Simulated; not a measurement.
# F5ReK2, LDA with spin-orbit coupling: a self-consistent calculation at fixed positions

Program: an electronic-structure code (development build), plane waves with its own PAW datasets. The cell is a crystal's, with a point defect. It was generated, and needn't be a real material.

## Input

Lengths are in Å, energies in eV and positions fractional. Keys for the starting density, mixing and convergence are left out.

```yaml
crystal:
  lattice:
    - [2.88774, 5.069226, 0.028576]
    - [-2.942102, 5.100612, 0.046243]
    - [-0.013857, 0.03388, 4.616081]
  atoms:
    - { symbol: F, position: [0.131645, 0.703061, 0.773625] }
    - { symbol: F, position: [0.143748, 0.162584, 0.794444] }
    - { symbol: F, position: [0.630513, 0.161304, 0.762349] }
    - { symbol: F, position: [0.341026, 0.839257, 0.204447] }
    - { symbol: F, position: [0.807322, 0.844761, 0.205498] }
    - { symbol: Re, position: [0.019242, 0.994426, 0.979396], spin: 2, spin_axis: [-0.05399, -0.35124, -0.93473] }
    - { symbol: K, position: [0.321031, 0.307581, 0.288618] }
    - { symbol: K, position: [0.660663, 0.673924, 0.687317] }
kpoints:
  mp_grid: { grid: [4, 4, 4], shift: [0.5, 0.0, 0.0] }
magnetization:
  noncollinear: true
  spin_orbit: true
scf:
  occupations: { method: fermi_dirac }
hamiltonian:
  pseudopotentials: { kind: paw_fr }
  xc: lda
basis:
  ecutwfc: 420
```

## Result

- Free energy: -17595.6125 eV per cell, -2199.4516 eV per atom (its zero depends on the PAW datasets)
- Energy extrapolated to zero smearing: -17595.5813 eV per cell
- Valence electrons: 68
- k-points at the start of the run: 64
- Spin: spinor wavefunctions
- Total spin moment of the cell: about (1.9, -1.6, -0.8) μB

Electrons near each atom are the smooth valence density's integral over a sphere (radii in Å: F 0.96, Re 1.40, K 1.40). The spheres may overlap, only waves up to 11 Å⁻¹ are summed, and the values aren't ionic charges. The spin moments are the program's own, under a smooth weight round each atom that overlaps its neighbours', so an atom can show some of a neighbour's spin and they needn't add up to the total.

| Atom | Electrons | Spin moment (x, y, z), μB |
|---|---|---|
| F 1 | 6.81 | 0.20, -0.19, -0.09 |
| F 2 | 6.88 | 0.24, -0.24, -0.09 |
| F 3 | 6.64 | 0.07, -0.05, -0.02 |
| F 4 | 6.72 | 0.13, -0.13, -0.07 |
| F 5 | 6.67 | 0.09, -0.08, -0.04 |
| Re 6 | 14.75 | 1.00, -0.95, -0.43 |
| K 7 | 7.82 | 0.01, 0.00, -0.01 |
| K 8 | 7.81 | 0.01, 0.00, 0.00 |

Long-wave Fourier components of the smooth valence density, as its integral over the cell times exp(-iG·r), in electrons:

| h k l | d, Å | Re | Im |
|---|---|---|---|
| 1 1 0 | 5.084 | 5.02 | 3.40 |
| 0 1 0 | 5.081 | 18.1 | 6.09 |
| 1 0 0 | 5.034 | 7.48 | -6.06 |
| 0 0 1 | 4.616 | 13.6 | 7.53 |
| 1 1 1 | 3.443 | 13.5 | 5.25 |
| 0 1 1 | 3.438 | 16.9 | 0.27 |
| 1 0 1 | 3.406 | 7.36 | 1.97 |
| 1 0 -1 | 3.398 | 15.7 | -8.15 |
| 0 1 -1 | 3.395 | 9.16 | 2.58 |
| 1 1 -1 | 3.393 | 8.11 | -6.07 |
| 1 2 0 | 2.944 | 12.1 | 2.19 |
| 2 1 0 | 2.917 | 2.19 | -3.65 |
| 1 -1 0 | 2.915 | 12.6 | -2.63 |
| 2 2 0 | 2.542 | -10.6 | -0.25 |

This state isn't known to be the ground state.
